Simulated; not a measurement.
# NbF6Li2, PBE: a self-consistent calculation at fixed positions

Program: an electronic-structure code (development build), plane waves with its own PAW datasets. The cell is strained, with displaced atoms. It was generated, and needn't be a real material.

## Input

Lengths are in Å, energies in eV and positions fractional. Keys for the starting density, mixing and convergence are left out.

```yaml
crystal:
  lattice:
    - [2.544629, 4.399369, -0.017967]
    - [-2.54181, 4.397741, -0.020095]
    - [0.001979, -0.020442, 4.736076]
  atoms:
    - { symbol: Nb, position: [0.009565, 0.977022, 0.014226] }
    - { symbol: F, position: [0.3506, 0.67077, 0.239933] }
    - { symbol: F, position: [0.005739, 0.33159, 0.27075] }
    - { symbol: F, position: [0.641425, 0.047057, 0.271416] }
    - { symbol: F, position: [0.027925, 0.668365, 0.768809] }
    - { symbol: F, position: [0.6772, 0.30435, 0.711123] }
    - { symbol: F, position: [0.344939, 0.995954, 0.754217] }
    - { symbol: Li, position: [0.348943, 0.294519, 0.512685] }
    - { symbol: Li, position: [0.649842, 0.65426, 0.45735] }
kpoints:
  mp_grid: { grid: [4, 4, 4], shift: [0.0, 0.0, 0.5] }
magnetization:
  spin_polarized: false
scf:
  occupations: { method: fermi_dirac }
  lower_state_search: "off"
hamiltonian:
  pseudopotentials: { kind: paw }
  xc: pbe
basis:
  ecutwfc: 420
```

## Result

- Free energy: -9821.1609 eV per cell, -1091.2401 eV per atom (its zero depends on the PAW datasets)
- Energy extrapolated to zero smearing: -9821.0361 eV per cell
- Valence electrons: 61
- k-points at the start of the run: 32
- Spin: not polarised

Electrons near each atom are the smooth valence density's integral over a sphere (radii in Å: Nb 1.40, F 0.96, Li 1.40). The spheres may overlap, only waves up to 11 Å⁻¹ are summed, and the values aren't ionic charges.

| Atom | Electrons |
|---|---|
| Nb 1 | 11.34 |
| F 2 | 6.74 |
| F 3 | 6.71 |
| F 4 | 6.71 |
| F 5 | 6.73 |
| F 6 | 6.70 |
| F 7 | 6.70 |
| Li 8 | 3.85 |
| Li 9 | 3.48 |

Long-wave Fourier components of the smooth valence density, as its integral over the cell times exp(-iG·r), in electrons:

| h k l | d, Å | Re | Im |
|---|---|---|---|
| 0 0 1 | 4.736 | 2.94 | -1.32 |
| 1 0 0 | 4.405 | 4.76 | -1.61 |
| 0 1 0 | 4.402 | 8.06 | -1.23 |
| 1 1 0 | 4.398 | 8.15 | 1.34 |
| 1 1 -1 | 3.237 | 10.2 | 1.59 |
| 0 1 -1 | 3.232 | 9.00 | 3.66 |
| 1 0 -1 | 3.231 | 9.11 | -3.44 |
| 1 0 1 | 3.220 | 10.7 | -2.00 |
| 0 1 1 | 3.216 | 7.49 | 5.23 |
| 1 1 1 | 3.209 | 6.06 | 0.57 |
| 1 -1 0 | 2.543 | -9.30 | -1.41 |
| 2 1 0 | 2.541 | -5.17 | 2.25 |
| 1 2 0 | 2.540 | -2.99 | 3.52 |
| 0 0 2 | 2.368 | -19.1 | 0.72 |

This state isn't known to be the ground state.
